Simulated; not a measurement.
# Cs2Dy2Cd2Se6, a composed functional +U: a self-consistent calculation at fixed positions

Program: an electronic-structure code (development build), plane waves with its own PAW datasets. The cell is a known structure type with other elements put in, then strained and with its atoms displaced. It was generated, and needn't be a real material.

## Input

Lengths are in Å, energies in eV and positions fractional. Keys for the starting density, mixing and convergence are left out.

```yaml
crystal:
  lattice:
    - [4.458139, -0.034278, -0.030781]
    - [2.291633, -8.186661, 0.048431]
    - [0.080557, 0.091512, -11.486088]
  atoms:
    - { symbol: Cs, position: [0.240127, 0.486696, 0.752845] }
    - { symbol: Cs, position: [0.759661, 0.534348, 0.261787] }
    - { symbol: Dy, position: [0.951671, 0.011002, 0.484099] }
    - { symbol: Dy, position: [0.011779, 0.991973, 0.984667] }
    - { symbol: Cd, position: [0.441766, 0.06114, 0.228508] }
    - { symbol: Cd, position: [0.554571, 0.915728, 0.739143] }
    - { symbol: Se, position: [0.056515, 0.862666, 0.254892] }
    - { symbol: Se, position: [0.840552, 0.176196, 0.735175] }
    - { symbol: Se, position: [0.331253, 0.241522, 0.453127] }
    - { symbol: Se, position: [0.655876, 0.716395, 0.94831] }
    - { symbol: Se, position: [0.67047, 0.725636, 0.589462] }
    - { symbol: Se, position: [0.341723, 0.248981, 0.08296] }
kpoints:
  mp_grid: { grid: [4, 3, 2], shift: [0.0, 0.0, 0.0] }
magnetization:
  spin_polarized: false
scf:
  occupations: { method: methfessel_paxton, width: 0.0154 }
hamiltonian:
  pseudopotentials: { kind: paw }
  xc: { exchange: pbe, correlation: pbe }
  hubbard: { projectors: atomic, sites: [{ species: Dy, l: f, u_eff: 3.9 }] }
basis:
  ecutwfc: 420
```

## Result

- Free energy: -81877.1588 eV per cell, -6823.0966 eV per atom (its zero depends on the PAW datasets)
- Energy extrapolated to zero smearing: -81877.1587 eV per cell
- Valence electrons: 194
- k-points at the start of the run: 14
- Spin: not polarised

Electrons near each atom are the smooth valence density's integral over a sphere (radii in Å: Cs 1.40, Dy 1.40, Cd 1.40, Se 1.40). The spheres may overlap, only waves up to 11 Å⁻¹ are summed, and the values aren't ionic charges.

| Atom | Electrons |
|---|---|
| Cs 1 | 6.71 |
| Cs 2 | 6.69 |
| Dy 3 | 17.74 |
| Dy 4 | 17.71 |
| Cd 5 | 18.86 |
| Cd 6 | 18.79 |
| Se 7 | 15.02 |
| Se 8 | 14.88 |
| Se 9 | 14.92 |
| Se 10 | 14.87 |
| Se 11 | 15.08 |
| Se 12 | 15.11 |

Eigenvalues of the Hubbard occupation matrices (for one spin):

- Dy 3 4f: 0.00 0.01 0.81 0.99 1.00 1.00 1.00
- Dy 4 4f: 0.00 0.01 0.86 0.99 1.00 1.00 1.00

Long-wave Fourier components of the smooth valence density, as the integral over the cell of the density times exp(-iG·r), in electrons:

| h k l | d, Å | Re | Im |
|---|---|---|---|
| 0 0 1 | 11.484 | -0.92 | 1.05 |
| 0 1 0 | 8.168 | 67.3 | 0.54 |
| 0 1 -1 | 6.707 | 12.7 | 10.8 |
| 0 1 1 | 6.607 | -14.8 | -2.80 |
| 0 0 2 | 5.742 | -5.27 | -9.74 |
| 0 1 -2 | 4.733 | -0.66 | -2.46 |
| 0 1 2 | 4.663 | -7.94 | -4.38 |
| 1 1 0 | 4.317 | -21.7 | 1.16 |
| 1 0 0 | 4.283 | -7.46 | 9.55 |
| 0 2 0 | 4.084 | -1.42 | -7.30 |
| 1 1 1 | 4.054 | 13.8 | -2.14 |
| 1 0 1 | 4.037 | -37.1 | -11.7 |
| 1 1 -1 | 4.029 | -14.4 | -7.46 |
| 1 0 -1 | 3.990 | 31.0 | -0.39 |

This state isn't known to be the ground state. Spin polarisation was switched off, and a magnetic state may lie much lower.
